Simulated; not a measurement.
# CAsOH3, a composed functional: a self-consistent calculation at fixed positions

Program: an electronic-structure code (development build), plane waves with its own PAW datasets. The system is an isolated atom, molecule or cluster in a periodic box.

## Input

Lengths are in Å, energies in eV and positions fractional. Keys for the starting density, mixing and convergence are left out.

```yaml
crystal:
  lattice:
    - [11.174522, 0.0, 0.0]
    - [0.0, 11.839985, 0.0]
    - [0.0, 0.0, 11.250296]
  atoms:
    - { symbol: C, position: [0.495124372, 0.455590865, 0.604495496], spin: 2.0 }
    - { symbol: As, position: [0.488969711, 0.607379516, 0.523997946] }
    - { symbol: O, position: [0.394455561, 0.559687188, 0.395504504] }
    - { symbol: H, position: [0.514582885, 0.392620484, 0.541723193] }
    - { symbol: H, position: [0.606448587, 0.600139081, 0.464503687] }
    - { symbol: H, position: [0.393551413, 0.480045873, 0.39605394] }
kpoints:
  mp_grid: { grid: [1, 1, 1], shift: [0, 0, 0] }
magnetization:
  spin_polarized: true
scf:
  occupations: { method: gaussian, width: 0.0116 }
hamiltonian:
  pseudopotentials: { kind: paw }
  xc: { preset: r2scan0, exx: 0.118 }
basis:
  ecutwfc: 500
```

## Result

- Free energy: -5726.5494 eV per cell, -954.4249 eV per atom (its zero depends on the PAW datasets)
- Valence electrons: 28
- k-points at the start of the run: 1
- Spin: collinear
- Total spin moment of the cell: about 2.0 μB

Electrons near each atom are the smooth valence density's integral over a sphere (radii in Å: C 1.06, As 1.40, O 0.95, H 0.66). The spheres may overlap, only waves up to 11 Å⁻¹ are summed, and the values aren't ionic charges. The spin moments are the program's own, from other spheres that don't overlap.

| Atom | Electrons | Spin moment, μB |
|---|---|---|
| C 1 | 3.65 | 0.33 |
| As 2 | 14.48 | 0.00 |
| O 3 | 5.86 | 0.03 |
| H 4 | 0.92 | 0.01 |
| H 5 | 0.74 | 0.03 |
| H 6 | 1.12 | 0.00 |

Long-wave Fourier components of the smooth valence density, as its integral over the cell times exp(-iG·r), in electrons:

| h k l | d, Å | Re | Im |
|---|---|---|---|
| 0 1 0 | 11.840 | -23.0 | 10.1 |
| 0 0 1 | 11.250 | -24.6 | 0.36 |
| 1 0 0 | 11.175 | -25.3 | -4.75 |
| 0 1 1 | 8.156 | 20.9 | -9.45 |
| 0 1 -1 | 8.156 | 19.1 | -9.52 |
| 1 1 0 | 8.127 | 22.3 | -4.97 |
| 1 -1 0 | 8.127 | 19.1 | 13.5 |
| 1 0 1 | 7.928 | 20.2 | 2.50 |
| 1 0 -1 | 7.928 | 24.6 | 4.94 |
| 1 1 1 | 6.588 | -17.9 | 5.53 |
| 1 1 -1 | 6.588 | -21.0 | 5.26 |
| 1 -1 1 | 6.588 | -14.2 | -10.6 |
| 1 -1 -1 | 6.588 | -19.4 | -13.4 |
| 0 2 0 | 5.920 | 11.2 | -14.8 |

This state isn't known to be the ground state.
